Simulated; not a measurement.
# Ti3SbSe4, r2SCAN with spin-orbit coupling: a self-consistent calculation at fixed positions

Program: an electronic-structure code (development build), plane waves with its own PAW datasets. The cell is a known structure type with other elements put in, at an estimated volume. It was generated, and needn't be a real material.

## Input

Lengths are in Å, energies in eV and positions fractional. Keys for the starting density, mixing and convergence are left out.

```yaml
crystal:
  lattice:
    - [0.0, 5.656656, 0.0]
    - [5.656656, 0.0, 0.0]
    - [2.828328, 2.828328, -5.635772]
  atoms:
    - { symbol: Ti, position: [0.5, 0.5, 0.0], spin: 1, spin_axis: [-0.05044, -0.92894, -0.36678] }
    - { symbol: Sb, position: [0.0, 0.0, 0.0] }
    - { symbol: Se, position: [0.61081, 0.61081, 0.26258] }
    - { symbol: Se, position: [0.38919, 0.87339, 0.73742] }
    - { symbol: Se, position: [0.12661, 0.12661, 0.26258] }
    - { symbol: Se, position: [0.87339, 0.38919, 0.73742] }
    - { symbol: Ti, position: [0.75, 0.25, 0.5], spin: 1, spin_axis: [-0.05044, -0.92894, -0.36678] }
    - { symbol: Ti, position: [0.25, 0.75, 0.5], spin: 1, spin_axis: [-0.05044, -0.92894, -0.36678] }
kpoints:
  mp_grid: { grid: [4, 4, 3], shift: [0.0, 0.0, 0.0] }
magnetization:
  noncollinear: true
  spin_orbit: true
scf:
  occupations: { method: fermi_dirac }
hamiltonian:
  pseudopotentials: { kind: paw_fr }
  xc: r2scan
basis:
  ecutwfc: 500
```

## Result

- Free energy: -35901.0914 eV per cell, -4487.6364 eV per atom (its zero depends on the PAW datasets)
- Energy extrapolated to zero smearing: -35900.9890 eV per cell
- Valence electrons: 115
- k-points at the start of the run: 48
- Spin: spinor wavefunctions
- Total spin moment of the cell: about (-0.2, -4.6, -1.8) μB

Electrons near each atom are the smooth valence density's integral over a sphere (radii in Å: Ti 1.40, Sb 1.40, Se 1.40). The spheres may overlap, only waves up to 11 Å⁻¹ are summed, and the values aren't ionic charges. The spin moments are the program's own, under a smooth weight round each atom that overlaps its neighbours', so an atom can show some of a neighbour's spin and they needn't add up to the total.

| Atom | Electrons | Spin moment (x, y, z), μB |
|---|---|---|
| Ti 1 | 11.10 | -0.06, -1.09, -0.43 |
| Sb 2 | 13.26 | 0.00, -0.08, -0.03 |
| Se 3 | 15.41 | 0.00, -0.03, -0.01 |
| Se 4 | 15.41 | 0.00, -0.03, -0.01 |
| Se 5 | 15.41 | 0.00, -0.03, -0.01 |
| Se 6 | 15.41 | 0.00, -0.03, -0.01 |
| Ti 7 | 11.17 | -0.05, -1.06, -0.42 |
| Ti 8 | 11.17 | -0.06, -1.06, -0.42 |

Long-wave Fourier components of the smooth valence density, as its integral over the cell times exp(-iG·r), in electrons:

| h k l | d, Å | Re | Im |
|---|---|---|---|
| 0 0 1 | 5.636 | -2.19 | 0.00 |
| 0 1 0 | 5.056 | 0.34 | 0.00 |
| 0 1 1 | 5.056 | 0.34 | 0.00 |
| 1 0 0 | 5.056 | 0.34 | 0.00 |
| 1 0 1 | 5.056 | 0.34 | 0.00 |
| 1 1 1 | 4.000 | 2.06 | 0.00 |
| 1 -1 0 | 4.000 | 2.07 | 0.00 |
| 1 1 0 | 3.262 | 32.8 | -45.8 |
| 1 1 2 | 3.262 | 32.8 | 45.8 |
| 1 -1 1 | 3.262 | 32.8 | -45.8 |
| 1 -1 -1 | 3.262 | 32.8 | 45.8 |
| 0 1 2 | 3.130 | 3.32 | 0.00 |
| 0 1 -1 | 3.130 | 3.32 | 0.00 |
| 1 0 2 | 3.130 | 3.32 | 0.00 |

This state isn't known to be the ground state.
